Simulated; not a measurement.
# Nd4Ga4, PBE: a self-consistent calculation at fixed positions

Program: an electronic-structure code (development build), plane waves with its own PAW datasets. The cell matches entry 2300737 of the Crystallography Open Database, at 0.963 times its volume per atom.

## Input

Lengths are in Å, energies in eV and positions fractional. Keys for the starting density, mixing and convergence are left out.

```yaml
crystal:
  lattice:
    - [2.06636831, 5.88175658, 0.0]
    - [4.13273662, -11.76351315, 0.0]
    - [0.0, 0.0, -4.1329341]
  atoms:
    - { symbol: Nd, position: [0.34572, 0.32714, 0.75] }
    - { symbol: Nd, position: [0.34572, 0.82714, 0.75] }
    - { symbol: Nd, position: [0.65428, 0.17286, 0.25] }
    - { symbol: Nd, position: [0.65428, 0.67286, 0.25] }
    - { symbol: Ga, position: [0.05794, 0.47103, 0.75] }
    - { symbol: Ga, position: [0.05794, 0.97103, 0.75] }
    - { symbol: Ga, position: [0.94206, 0.02897, 0.25] }
    - { symbol: Ga, position: [0.94206, 0.52897, 0.25] }
kpoints:
  mp_grid: { grid: [5, 3, 4], shift: [0.5, 0.0, 0.0] }
magnetization:
  spin_polarized: true
scf:
  occupations: { method: fermi_dirac }
hamiltonian:
  pseudopotentials: { kind: paw }
  xc: pbe
basis:
  ecutwfc: 420
```

## Result

- Free energy: -44459.9324 eV per cell, -5557.4916 eV per atom (its zero depends on the PAW datasets)
- Energy extrapolated to zero smearing: -44459.6327 eV per cell
- Valence electrons: 108
- k-points at the start of the run: 31 (the crystal's symmetry wasn't imposed)
- Spin: collinear
- Total spin moment of the cell: about 15.6 μB

Electrons near each atom are the smooth valence density's integral over a sphere (radii in Å: Nd 1.40, Ga 1.40). The spheres may overlap, only waves up to 11 Å⁻¹ are summed, and the values aren't ionic charges. The spin moments are the program's own, from other spheres that don't overlap.

| Atom | Electrons | Spin moment, μB |
|---|---|---|
| Nd 1 | 11.61 | 3.45 |
| Nd 2 | 11.61 | 3.45 |
| Nd 3 | 11.61 | 3.45 |
| Nd 4 | 11.61 | 3.45 |
| Ga 5 | 12.19 | -0.01 |
| Ga 6 | 12.19 | -0.01 |
| Ga 7 | 12.19 | -0.01 |
| Ga 8 | 12.19 | -0.01 |

Long-wave Fourier components of the smooth valence density, as its integral over the cell times exp(-iG·r), in electrons:

| h k l | d, Å | Re | Im |
|---|---|---|---|
| 1 -2 0 | 5.882 | 18.9 | 0.00 |
| 1 0 0 | 3.899 | 19.1 | 0.00 |
| 0 2 0 | 3.899 | 19.1 | 0.00 |
| 1 -2 1 | 3.382 | -2.13 | 0.00 |
| 1 -2 -1 | 3.382 | 2.13 | 0.00 |
| 2 -4 0 | 2.941 | -15.2 | 0.00 |
| 2 -2 0 | 2.845 | 39.9 | 0.00 |
| 1 -4 0 | 2.845 | 39.9 | 0.00 |
| 1 0 1 | 2.836 | 32.7 | 0.00 |
| 1 0 -1 | 2.836 | -32.7 | 0.00 |
| 0 2 1 | 2.836 | -32.7 | 0.00 |
| 0 2 -1 | 2.836 | 32.7 | 0.00 |
| 2 -4 1 | 2.396 | 43.9 | 0.00 |
| 2 -4 -1 | 2.396 | -43.9 | 0.00 |

This state isn't known to be the ground state. An open f shell has many self-consistent states, and a run often ends in a higher one.
